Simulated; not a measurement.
# RhO, PBE: a self-consistent calculation at fixed positions

Program: an electronic-structure code (development build), plane waves with its own PAW datasets. The cell is a known structure type with other elements put in, then strained and with its atoms displaced. It was generated, and needn't be a real material.

## Input

Lengths are in Å, energies in eV and positions fractional. Keys for the starting density, mixing and convergence are left out.

```yaml
crystal:
  lattice:
    - [0.089503, 2.175778, 2.308524]
    - [2.189621, 0.112468, 2.285559]
    - [2.197061, 2.160253, 0.105028]
  atoms:
    - { symbol: Rh, position: [0.960439, 0.044333, 0.997331] }
    - { symbol: O, position: [0.12758, 0.282548, 0.248853] }
kpoints:
  mp_grid: { grid: [7, 7, 7], shift: [0.0, 0.5, 0.5] }
magnetization:
  spin_polarized: false
scf:
  occupations: { method: methfessel_paxton, width: 0.0162 }
  lower_state_search: "off"
hamiltonian:
  pseudopotentials: { kind: paw }
  xc: pbe
basis:
  ecutwfc: 420
```

## Result

- Free energy: -6966.2599 eV per cell, -3483.1299 eV per atom (its zero depends on the PAW datasets)
- Energy extrapolated to zero smearing: -6966.2599 eV per cell
- Valence electrons: 23
- k-points at the start of the run: 172
- Spin: not polarised

Electrons near each atom are the smooth valence density's integral over a sphere (radii in Å: Rh 1.40, O 0.95). The spheres may overlap, only waves up to 11 Å⁻¹ are summed, and the values aren't ionic charges.

| Atom | Electrons |
|---|---|
| Rh 1 | 17.48 |
| O 2 | 6.03 |

Long-wave Fourier components of the smooth valence density, as its integral over the cell times exp(-iG·r), in electrons:

| h k l | d, Å | Re | Im |
|---|---|---|---|
| 1 1 1 | 2.619 | 7.36 | 3.17 |
| 1 0 0 | 2.478 | 11.2 | -0.55 |
| 0 0 1 | 2.460 | 8.86 | -3.60 |
| 0 1 0 | 2.442 | 7.64 | -6.06 |
| 1 1 0 | 2.240 | 4.98 | -2.12 |
| 0 1 1 | 2.146 | 3.97 | -1.30 |
| 1 0 1 | 2.108 | 4.71 | -0.38 |
| 2 1 1 | 1.581 | 4.66 | 3.03 |
| 1 2 1 | 1.578 | 6.12 | -0.50 |
| 1 1 2 | 1.538 | 5.77 | 1.10 |
| 1 0 -1 | 1.523 | 5.15 | 2.20 |
| 0 1 -1 | 1.493 | 5.36 | -1.46 |
| 1 -1 0 | 1.472 | 4.03 | 3.22 |
| 2 2 1 | 1.381 | 4.50 | -0.74 |

This state isn't known to be the ground state.
